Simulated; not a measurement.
# Eu2Ge2K2Ti8, BLYP: a self-consistent calculation at fixed positions

Program: an electronic-structure code (development build), plane waves with its own PAW datasets. The cell is disordered. It was generated, and needn't be a real material.

## Input

Lengths are in Å, energies in eV and positions fractional. Keys for the starting density, mixing and convergence are left out.

```yaml
crystal:
  lattice:
    - [7.057872, 0.149436, 0.425451]
    - [0.9078, 6.635599, 0.386295]
    - [1.0348, 0.162666, 6.569806]
  atoms:
    - { symbol: Eu, position: [0.867335, 0.948609, 0.28184] }
    - { symbol: Eu, position: [0.515211, 0.811669, 0.132344] }
    - { symbol: Ge, position: [0.367969, 0.022577, 0.590191] }
    - { symbol: Ge, position: [0.929081, 0.543002, 0.564163] }
    - { symbol: K, position: [0.202897, 0.388624, 0.799846] }
    - { symbol: K, position: [0.531728, 0.33076, 0.341856] }
    - { symbol: Ti, position: [0.877739, 0.81159, 0.81505] }
    - { symbol: Ti, position: [0.722182, 0.456702, 0.909045] }
    - { symbol: Ti, position: [0.21024, 0.165109, 0.215877] }
    - { symbol: Ti, position: [0.591327, 0.134542, 0.7892] }
    - { symbol: Ti, position: [0.579561, 0.683493, 0.557485] }
    - { symbol: Ti, position: [0.935187, 0.519011, 0.188916] }
    - { symbol: Ti, position: [0.971479, 0.163626, 0.599032] }
    - { symbol: Ti, position: [0.203495, 0.750558, 0.496781] }
kpoints:
  mp_grid: { grid: [3, 3, 3], shift: [0.0, 0.0, 0.5] }
magnetization:
  spin_polarized: false
scf:
  occupations: { method: fermi_dirac }
  lower_state_search: "off"
hamiltonian:
  pseudopotentials: { kind: paw }
  xc: blyp
basis:
  ecutwfc: 420
```

## Result

- Free energy: -49297.7382 eV per cell, -3521.2670 eV per atom (its zero depends on the PAW datasets)
- Energy extrapolated to zero smearing: -49296.9751 eV per cell
- Valence electrons: 176
- k-points at the start of the run: 14
- Spin: not polarised

Electrons near each atom are the smooth valence density's integral over a sphere (radii in Å: Eu 1.40, Ge 1.40, K 1.40, Ti 1.40). The spheres may overlap, only waves up to 11 Å⁻¹ are summed, and the values aren't ionic charges.

| Atom | Electrons |
|---|---|
| Eu 1 | 14.97 |
| Eu 2 | 15.02 |
| Ge 3 | 13.29 |
| Ge 4 | 13.58 |
| K 5 | 8.11 |
| K 6 | 8.10 |
| Ti 7 | 11.02 |
| Ti 8 | 11.02 |
| Ti 9 | 10.83 |
| Ti 10 | 10.93 |
| Ti 11 | 11.00 |
| Ti 12 | 10.90 |
| Ti 13 | 11.00 |
| Ti 14 | 11.07 |

Long-wave Fourier components of the smooth valence density, as its integral over the cell times exp(-iG·r), in electrons:

| h k l | d, Å | Re | Im |
|---|---|---|---|
| 1 0 0 | 6.837 | 6.37 | 17.2 |
| 0 1 0 | 6.606 | 7.22 | 10.7 |
| 0 0 1 | 6.481 | -24.6 | 2.81 |
| 1 0 1 | 5.266 | -13.5 | 12.2 |
| 1 1 0 | 5.127 | -25.8 | -14.5 |
| 0 1 1 | 4.798 | 0.88 | -11.3 |
| 1 1 1 | 4.498 | -12.7 | 1.27 |
| 0 1 -1 | 4.472 | -12.8 | 0.84 |
| 1 -1 0 | 4.447 | -2.02 | -10.3 |
| 1 0 -1 | 4.290 | -4.27 | 15.3 |
| 1 -1 1 | 3.820 | 15.5 | -6.18 |
| 1 1 -1 | 3.669 | -1.27 | 7.69 |
| 1 -1 -1 | 3.530 | -1.26 | 16.1 |
| 2 0 0 | 3.419 | 15.2 | 13.7 |

This state isn't known to be the ground state.
